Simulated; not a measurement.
# Tl2Au2P2Se6, RPBE: a self-consistent calculation at fixed positions

Program: an electronic-structure code (development build), plane waves with its own PAW datasets. The cell is strained, with displaced atoms. It was generated, and needn't be a real material.

## Input

Lengths are in Å, energies in eV and positions fractional. Keys for the starting density, mixing and convergence are left out.

```yaml
crystal:
  lattice:
    - [5.991874, 3.594625, 0.014532]
    - [5.959599, -3.539509, 0.135604]
    - [-1.995374, -3.454267, -7.082178]
  atoms:
    - { symbol: Tl, position: [0.045346, 0.287948, 0.765824] }
    - { symbol: Tl, position: [0.945691, 0.716645, 0.233548] }
    - { symbol: Au, position: [0.239356, 0.761978, 0.995258] }
    - { symbol: Au, position: [0.770997, 0.235881, 0.00302] }
    - { symbol: P, position: [0.374019, 0.027588, 0.349553] }
    - { symbol: P, position: [0.621967, 0.969899, 0.645963] }
    - { symbol: Se, position: [0.424262, 0.239818, 0.186738] }
    - { symbol: Se, position: [0.578848, 0.766511, 0.817082] }
    - { symbol: Se, position: [0.992434, 0.807089, 0.670251] }
    - { symbol: Se, position: [0.519344, 0.680311, 0.324174] }
    - { symbol: Se, position: [0.011035, 0.193575, 0.33428] }
    - { symbol: Se, position: [0.475183, 0.329612, 0.673177] }
kpoints:
  mp_grid: { grid: [4, 3, 3], shift: [0.5, 0.5, 0.5] }
magnetization:
  spin_polarized: false
scf:
  occupations: { method: fermi_dirac }
  lower_state_search: "off"
hamiltonian:
  pseudopotentials: { kind: paw }
  xc: rpbe
basis:
  ecutwfc: 420
```

## Result

- Free energy: -83615.9095 eV per cell, -6967.9925 eV per atom (its zero depends on the PAW datasets)
- Energy extrapolated to zero smearing: -83615.9085 eV per cell
- Valence electrons: 170
- k-points at the start of the run: 18
- Spin: not polarised

Electrons near each atom are the smooth valence density's integral over a sphere (radii in Å: Tl 1.40, Au 1.40, P 1.39, Se 1.40). The spheres may overlap, only waves up to 11 Å⁻¹ are summed, and the values aren't ionic charges.

| Atom | Electrons |
|---|---|
| Tl 1 | 11.14 |
| Tl 2 | 11.14 |
| Au 3 | 17.94 |
| Au 4 | 17.90 |
| P 5 | 5.18 |
| P 6 | 5.11 |
| Se 7 | 15.01 |
| Se 8 | 15.05 |
| Se 9 | 15.23 |
| Se 10 | 15.22 |
| Se 11 | 15.21 |
| Se 12 | 15.13 |

Long-wave Fourier components of the smooth valence density, as its integral over the cell times exp(-iG·r), in electrons:

| h k l | d, Å | Re | Im |
|---|---|---|---|
| 0 0 1 | 7.114 | 15.7 | 0.09 |
| 0 1 0 | 5.919 | 4.80 | 0.46 |
| 1 0 -1 | 5.871 | 4.38 | -0.17 |
| 1 1 0 | 5.738 | 18.1 | -0.88 |
| 1 0 0 | 5.383 | -6.61 | -0.16 |
| 1 1 -1 | 5.239 | 30.6 | -1.10 |
| 0 1 1 | 5.217 | -7.86 | 0.25 |
| 0 1 -1 | 4.087 | 8.54 | 0.91 |
| 1 0 -2 | 3.983 | 8.54 | -0.34 |
| 1 1 1 | 3.958 | 7.23 | -0.12 |
| 1 -1 -1 | 3.565 | -29.4 | 1.23 |
| 0 0 2 | 3.557 | -33.1 | 0.71 |
| 1 0 1 | 3.546 | -8.80 | 1.18 |
| 2 1 -1 | 3.492 | 4.64 | -1.30 |

This state isn't known to be the ground state.
